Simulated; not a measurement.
# Nd2Zn2, PBE: a self-consistent calculation at fixed positions

Program: an electronic-structure code (development build), plane waves with its own PAW datasets. The cell is strained, with displaced atoms. It was generated, and needn't be a real material.

## Input

Lengths are in Å, energies in eV and positions fractional. Keys for the starting density, mixing and convergence are left out.

```yaml
crystal:
  lattice:
    - [3.603932, 0.033566, -3.619949]
    - [0.035263, 3.70941, 0.001697]
    - [3.502281, 0.03696, 3.518297]
  atoms:
    - { symbol: Nd, position: [0.98828, 0.038515, 0.974743] }
    - { symbol: Nd, position: [0.542958, 0.008737, 0.46486] }
    - { symbol: Zn, position: [0.986931, 0.487194, 0.523398] }
    - { symbol: Zn, position: [0.531871, 0.479456, 0.000339] }
kpoints:
  mp_grid: { grid: [4, 5, 4], shift: [0.0, 0.0, 0.5] }
magnetization:
  spin_polarized: false
scf:
  occupations: { method: fermi_dirac }
  lower_state_search: "off"
hamiltonian:
  pseudopotentials: { kind: paw }
  xc: pbe
basis:
  ecutwfc: 420
```

## Result

- Free energy: -21297.6229 eV per cell, -5324.4057 eV per atom (its zero depends on the PAW datasets)
- Energy extrapolated to zero smearing: -21297.0469 eV per cell
- Valence electrons: 52
- k-points at the start of the run: 40
- Spin: not polarised

Electrons near each atom are the smooth valence density's integral over a sphere (radii in Å: Nd 1.40, Zn 1.40). The spheres may overlap, only waves up to 11 Å⁻¹ are summed, and the values aren't ionic charges.

| Atom | Electrons |
|---|---|
| Nd 1 | 11.61 |
| Nd 2 | 11.59 |
| Zn 3 | 11.31 |
| Zn 4 | 11.30 |

Long-wave Fourier components of the smooth valence density, as its integral over the cell times exp(-iG·r), in electrons:

| h k l | d, Å | Re | Im |
|---|---|---|---|
| 1 0 0 | 5.108 | 0.53 | 6.54 |
| 0 0 1 | 4.964 | 0.23 | 0.88 |
| 0 1 0 | 3.709 | -2.49 | -4.44 |
| 1 0 -1 | 3.568 | -3.22 | -4.73 |
| 1 0 1 | 3.551 | -2.71 | 3.92 |
| 1 1 0 | 3.020 | 0.36 | -0.97 |
| 0 1 1 | 2.992 | 0.11 | -3.25 |
| 1 -1 0 | 2.983 | -0.64 | 0.67 |
| 0 1 -1 | 2.951 | -0.42 | 0.02 |
| 1 1 1 | 2.590 | 25.9 | -1.04 |
| 1 -1 -1 | 2.573 | 24.7 | -2.72 |
| 1 1 -1 | 2.570 | 24.3 | -2.57 |
| 2 0 0 | 2.554 | 24.1 | -3.63 |
| 1 -1 1 | 2.541 | 24.4 | -1.22 |

This state isn't known to be the ground state.
